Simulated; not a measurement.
# Yb2Cs2Se6Zn2, r2SCAN: a self-consistent calculation at fixed positions

Program: an electronic-structure code (development build), plane waves with its own PAW datasets. The cell is a slab in vacuum. It was generated, and needn't be a real material.

## Input

Lengths are in Å, energies in eV and positions fractional. Keys for the starting density, mixing and convergence are left out.

```yaml
crystal:
  lattice:
    - [10.285691, 0.0, 0.0]
    - [2.7578, -10.93672, 0.0]
    - [0.0, 0.0, 19.46696384]
  atoms:
    - { symbol: Yb, position: [0.972183, 0.997093, 0.43663717] }
    - { symbol: Yb, position: [0.868704, 0.445582, 0.51217183] }
    - { symbol: Cs, position: [0.375475, 0.693483, 0.50411452] }
    - { symbol: Cs, position: [0.330991, 0.21188, 0.49913047] }
    - { symbol: Se, position: [0.027558, 0.871454, 0.56336283] }
    - { symbol: Se, position: [0.632042, 0.384959, 0.53375849] }
    - { symbol: Se, position: [0.652487, 0.038727, 0.4775104] }
    - { symbol: Se, position: [0.116173, 0.513781, 0.50752036] }
    - { symbol: Se, position: [0.752684, 0.692985, 0.53767408] }
    - { symbol: Se, position: [0.988, 0.214775, 0.49684204] }
    - { symbol: Zn, position: [0.954753, 0.737609, 0.49873728] }
    - { symbol: Zn, position: [0.755258, 0.189549, 0.54706871] }
kpoints:
  mp_grid: { grid: [2, 2, 1], shift: [0.0, 0.5, 0.0] }
magnetization:
  spin_polarized: false
scf:
  occupations: { method: fermi_dirac }
  lower_state_search: standard
hamiltonian:
  pseudopotentials: { kind: paw }
  xc: r2scan
efield:
  axis: 3
  dipole_correction: true
  amplitude: -0.257
basis:
  ecutwfc: 500
```

## Result

- Free energy: -78512.7031 eV per cell, -6542.7253 eV per atom (its zero depends on the PAW datasets)
- Energy extrapolated to zero smearing: -78512.4758 eV per cell
- Valence electrons: 186
- k-points at the start of the run: 2
- Spin: not polarised

Electrons near each atom are the smooth valence density's integral over a sphere (radii in Å: Yb 1.40, Cs 1.40, Se 1.40, Zn 1.40). The spheres may overlap, only waves up to 11 Å⁻¹ are summed, and the values aren't ionic charges.

| Atom | Electrons |
|---|---|
| Yb 1 | 21.96 |
| Yb 2 | 22.01 |
| Cs 3 | 6.67 |
| Cs 4 | 6.68 |
| Se 5 | 15.04 |
| Se 6 | 15.09 |
| Se 7 | 14.84 |
| Se 8 | 14.96 |
| Se 9 | 14.97 |
| Se 10 | 15.15 |
| Zn 11 | 11.34 |
| Zn 12 | 11.14 |

Long-wave Fourier components of the smooth valence density, as its integral over the cell times exp(-iG·r), in electrons:

| h k l | d, Å | Re | Im |
|---|---|---|---|
| 0 0 1 | 19.467 | -179 | 7.99 |
| 0 1 0 | 10.937 | 0.18 | -8.84 |
| 1 0 0 | 9.973 | 63.0 | 51.0 |
| 0 0 2 | 9.733 | 160 | -15.1 |
| 0 1 1 | 9.535 | -0.81 | -2.28 |
| 0 1 -1 | 9.535 | 5.11 | 20.9 |
| 1 0 1 | 8.876 | -65.4 | -51.3 |
| 1 0 -1 | 8.876 | -54.3 | -47.1 |
| 1 1 0 | 8.473 | 20.7 | 10.4 |
| 1 1 1 | 7.769 | -16.1 | -9.96 |
| 1 1 -1 | 7.769 | -19.1 | -8.27 |
| 0 1 2 | 7.271 | -3.39 | 11.2 |
| 0 1 -2 | 7.271 | -13.7 | -32.3 |
| 1 0 2 | 6.966 | 61.8 | 47.8 |

This state isn't known to be the ground state.
